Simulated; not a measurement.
# Br4Zn8N4, a composed functional: a self-consistent calculation at fixed positions

Program: an electronic-structure code (development build), plane waves with its own PAW datasets. The cell is strained, with displaced atoms. It was generated, and needn't be a real material.

## Input

Lengths are in Å, energies in eV and positions fractional. Keys for the starting density, mixing and convergence are left out.

```yaml
crystal:
  lattice:
    - [6.240896, -0.034154, -0.062515]
    - [-0.041993, 7.545975, -0.162824]
    - [-0.061229, -0.129706, 6.080442]
  atoms:
    - { symbol: Br, position: [0.450764, 0.391047, 0.387141] }
    - { symbol: Br, position: [0.580322, 0.628794, 0.861097] }
    - { symbol: Br, position: [0.082671, 0.876719, 0.891398] }
    - { symbol: Br, position: [0.91707, 0.091145, 0.370082] }
    - { symbol: Zn, position: [0.624163, 0.691698, 0.353286] }
    - { symbol: Zn, position: [0.354166, 0.33665, 0.832452] }
    - { symbol: Zn, position: [0.865776, 0.166978, 0.856721] }
    - { symbol: Zn, position: [0.143874, 0.815804, 0.358069] }
    - { symbol: Zn, position: [0.504488, 0.945203, 0.652065] }
    - { symbol: Zn, position: [0.517995, 0.020886, 0.176937] }
    - { symbol: Zn, position: [0.011831, 0.446123, 0.167279] }
    - { symbol: Zn, position: [0.968521, 0.548131, 0.689445] }
    - { symbol: "N", position: [0.434223, 0.873211, 0.372472] }
    - { symbol: "N", position: [0.558689, 0.135732, 0.890087] }
    - { symbol: "N", position: [0.044256, 0.379068, 0.883002] }
    - { symbol: "N", position: [0.930465, 0.629641, 0.381129] }
kpoints:
  mp_grid: { grid: [3, 3, 3], shift: [0.0, 0.0, 0.5] }
magnetization:
  spin_polarized: false
scf:
  occupations: { method: fermi_dirac, width: 0.0299 }
  lower_state_search: "off"
hamiltonian:
  pseudopotentials: { kind: paw }
  xc: { exchange: r2scan, correlation: pbesol }
basis:
  ecutwfc: 500
```

## Result

- Free energy: -39392.5307 eV per cell, -2462.0332 eV per atom (its zero depends on the PAW datasets)
- Energy extrapolated to zero smearing: -39392.5307 eV per cell
- Valence electrons: 144
- k-points at the start of the run: 14
- Spin: not polarised

Electrons near each atom are the smooth valence density's integral over a sphere (radii in Å: Br 1.40, Zn 1.40, N 1.02). The spheres may overlap, only waves up to 11 Å⁻¹ are summed, and the values aren't ionic charges.

| Atom | Electrons |
|---|---|
| Br 1 | 6.16 |
| Br 2 | 6.18 |
| Br 3 | 6.15 |
| Br 4 | 6.17 |
| Zn 5 | 11.76 |
| Zn 6 | 11.33 |
| Zn 7 | 11.54 |
| Zn 8 | 11.74 |
| Zn 9 | 11.69 |
| Zn 10 | 11.81 |
| Zn 11 | 11.75 |
| Zn 12 | 11.64 |
| N 13 | 5.28 |
| N 14 | 4.86 |
| N 15 | 5.08 |
| N 16 | 4.91 |

Long-wave Fourier components of the smooth valence density, as its integral over the cell times exp(-iG·r), in electrons:

| h k l | d, Å | Re | Im |
|---|---|---|---|
| 0 1 0 | 7.540 | 0.93 | 4.83 |
| 1 0 0 | 6.240 | -0.97 | 3.01 |
| 0 0 1 | 6.075 | -1.09 | 0.29 |
| 1 -1 0 | 4.835 | -25.1 | 4.86 |
| 0 1 -1 | 4.834 | -20.6 | -22.7 |
| 1 1 0 | 4.780 | -24.7 | -1.66 |
| 0 1 1 | 4.634 | 17.7 | -30.8 |
| 1 0 -1 | 4.398 | 5.95 | -1.77 |
| 1 0 1 | 4.309 | 4.23 | 1.67 |
| 1 1 -1 | 3.837 | 8.07 | 7.47 |
| 1 -1 1 | 3.805 | -5.92 | 11.9 |
| 0 2 0 | 3.770 | 10.6 | 5.21 |
| 1 -1 -1 | 3.762 | 2.94 | 5.47 |
| 1 1 1 | 3.680 | -8.18 | 6.32 |

This state isn't known to be the ground state.
